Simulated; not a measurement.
# Te4Ag2Al2, r2SCAN: a self-consistent calculation at fixed positions

Program: an electronic-structure code (development build), plane waves with its own PAW datasets. The cell is a known structure type with other elements put in, then strained and with its atoms displaced. It was generated, and needn't be a real material.

## Input

Lengths are in Å, energies in eV and positions fractional. Keys for the starting density, mixing and convergence are left out.

```yaml
crystal:
  lattice:
    - [-0.015777, 6.237114, 0.14198]
    - [6.117037, -0.015777, 0.049758]
    - [3.001489, 2.970447, -5.986186]
  atoms:
    - { symbol: Te, position: [0.411166, 0.382757, 0.755391] }
    - { symbol: Te, position: [0.609266, 0.087902, 0.270315] }
    - { symbol: Te, position: [0.939353, 0.891797, 0.732737] }
    - { symbol: Te, position: [0.114554, 0.644966, 0.269049] }
    - { symbol: Ag, position: [0.005849, 0.976681, 0.015921] }
    - { symbol: Ag, position: [0.730521, 0.261241, 0.478774] }
    - { symbol: Al, position: [0.459658, 0.494395, 0.982889] }
    - { symbol: Al, position: [0.246245, 0.754808, 0.47596] }
kpoints:
  mp_grid: { grid: [3, 4, 3], shift: [0.5, 0.5, 0.5] }
magnetization:
  spin_polarized: false
scf:
  occupations: { method: fermi_dirac }
  lower_state_search: "off"
hamiltonian:
  pseudopotentials: { kind: paw }
  xc: r2scan
basis:
  ecutwfc: 500
```

## Result

- Free energy: -44267.7506 eV per cell, -5533.4688 eV per atom (its zero depends on the PAW datasets)
- Energy extrapolated to zero smearing: -44267.7506 eV per cell
- Valence electrons: 108
- k-points at the start of the run: 18
- Spin: not polarised

Electrons near each atom are the smooth valence density's integral over a sphere (radii in Å: Te 1.40, Ag 1.40, Al 1.40). The spheres may overlap, only waves up to 11 Å⁻¹ are summed, and the values aren't ionic charges.

| Atom | Electrons |
|---|---|
| Te 1 | 14.44 |
| Te 2 | 14.29 |
| Te 3 | 14.25 |
| Te 4 | 14.43 |
| Ag 5 | 18.31 |
| Ag 6 | 18.21 |
| Al 7 | 2.16 |
| Al 8 | 2.36 |

Long-wave Fourier components of the smooth valence density, as the integral over the cell of the density times exp(-iG·r), in electrons:

| h k l | d, Å | Re | Im |
|---|---|---|---|
| 0 0 1 | 6.077 | -4.38 | -3.86 |
| 1 0 0 | 5.652 | 13.8 | 11.3 |
| 0 1 0 | 5.500 | 17.3 | -9.50 |
| 1 0 1 | 5.445 | 18.9 | -16.7 |
| 0 1 1 | 5.428 | 16.2 | 11.1 |
| 1 -1 0 | 4.378 | -0.42 | -12.1 |
| 1 1 1 | 4.353 | 1.19 | 6.37 |
| 1 1 0 | 3.614 | 35.3 | 43.6 |
| 1 -1 -1 | 3.587 | 27.2 | -42.1 |
| 1 -1 1 | 3.518 | 34.4 | 42.8 |
| 1 0 -1 | 3.470 | 10.4 | -14.0 |
| 1 1 2 | 3.468 | 19.3 | -37.0 |
| 0 1 -1 | 3.403 | 10.5 | 17.1 |
| 0 1 2 | 3.352 | 14.3 | -17.4 |

This state isn't known to be the ground state.
